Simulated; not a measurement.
# Rh2O6BaPr, a composed functional +U: a self-consistent calculation at fixed positions

Program: an electronic-structure code (development build), plane waves with its own PAW datasets. The cell is a known structure type with other elements put in, at an estimated volume. It was generated, and needn't be a real material.

## Input

Lengths are in Å, energies in eV and positions fractional. Keys for the starting density, mixing and convergence are left out.

```yaml
crystal:
  lattice:
    - [3.97326188, 0.0, 0.0]
    - [0.0, 3.97326188, 0.0]
    - [0.0, 0.0, 7.7586447]
  symmetry: { detect: false, time_reversal: true }
  atoms:
    - { symbol: Rh, position: [0.5, 0.5, 0.25] }
    - { symbol: Rh, position: [0.5, 0.5, 0.75] }
    - { symbol: O, position: [0.5, 0.0, 0.2217] }
    - { symbol: O, position: [0.0, 0.5, 0.2217] }
    - { symbol: O, position: [0.5, 0.0, 0.7783] }
    - { symbol: O, position: [0.0, 0.5, 0.7783] }
    - { symbol: Ba, position: [0.0, 0.0, 0.0] }
    - { symbol: Pr, position: [0.0, 0.0, 0.5] }
    - { symbol: O, position: [0.5, 0.5, 0.0] }
    - { symbol: O, position: [0.5, 0.5, 0.5] }
kpoints:
  mp_grid: { grid: [5, 5, 3], shift: [0.5, 0.5, 0.0] }
magnetization:
  spin_polarized: false
scf:
  occupations: { method: fermi_dirac }
hamiltonian:
  pseudopotentials: { kind: paw }
  xc: { exchange: { slater: 0.73, rpbe: 0.27 }, correlation: lyp }
  hubbard:
    projectors: all-electron-ortho-atomic
    sites:
      - { species: Pr, l: f, u: 6.17, j: 0.78 }
      - { species: Rh, l: d, u: 2.76, j: 0.49 }
basis:
  ecutwfc: 420
```

## Result

- Free energy: -28393.8711 eV per cell, -2839.3871 eV per atom (its zero depends on the PAW datasets)
- Energy extrapolated to zero smearing: -28393.7975 eV per cell
- Valence electrons: 93
- k-points at the start of the run: 38
- Spin: not polarised

Electrons near each atom are the smooth valence density's integral over a sphere (radii in Å: Rh 1.40, O 0.95, Ba 1.40, Pr 1.40). The spheres may overlap, only waves up to 11 Å⁻¹ are summed, and the values aren't ionic charges.

| Atom | Electrons |
|---|---|
| Rh 1 | 17.03 |
| Rh 2 | 17.03 |
| O 3 | 5.66 |
| O 4 | 5.66 |
| O 5 | 5.66 |
| O 6 | 5.66 |
| Ba 7 | 7.53 |
| Pr 8 | 10.13 |
| O 9 | 5.70 |
| O 10 | 5.71 |

Eigenvalues of the Hubbard occupation matrices (for one spin):

- Rh 1 4d: 0.43 0.45 0.94 0.94 0.95
- Rh 2 4d: 0.43 0.45 0.94 0.94 0.95
- Pr 8 4f: 0.01 0.01 0.01 0.01 0.02 0.02 1.00

Long-wave Fourier components of the smooth valence density, as its integral over the cell times exp(-iG·r), in electrons:

| h k l | d, Å | Re | Im |
|---|---|---|---|
| 0 0 1 | 7.759 | 1.49 | 0.00 |
| 0 1 0 | 3.973 | -22.6 | 0.00 |
| 1 0 0 | 3.973 | -22.6 | 0.00 |
| 0 0 2 | 3.879 | -21.3 | 0.00 |
| 0 1 1 | 3.537 | -2.15 | 0.00 |
| 0 1 -1 | 3.537 | -2.15 | 0.00 |
| 1 0 1 | 3.537 | -2.15 | 0.00 |
| 1 0 -1 | 3.537 | -2.15 | 0.00 |
| 1 1 0 | 2.809 | 19.4 | 0.00 |
| 1 -1 0 | 2.809 | 19.4 | 0.00 |
| 0 1 2 | 2.776 | 19.1 | 0.00 |
| 0 1 -2 | 2.776 | 19.1 | 0.00 |
| 1 0 2 | 2.776 | 19.1 | 0.00 |
| 1 0 -2 | 2.776 | 19.1 | 0.00 |

This state isn't known to be the ground state.
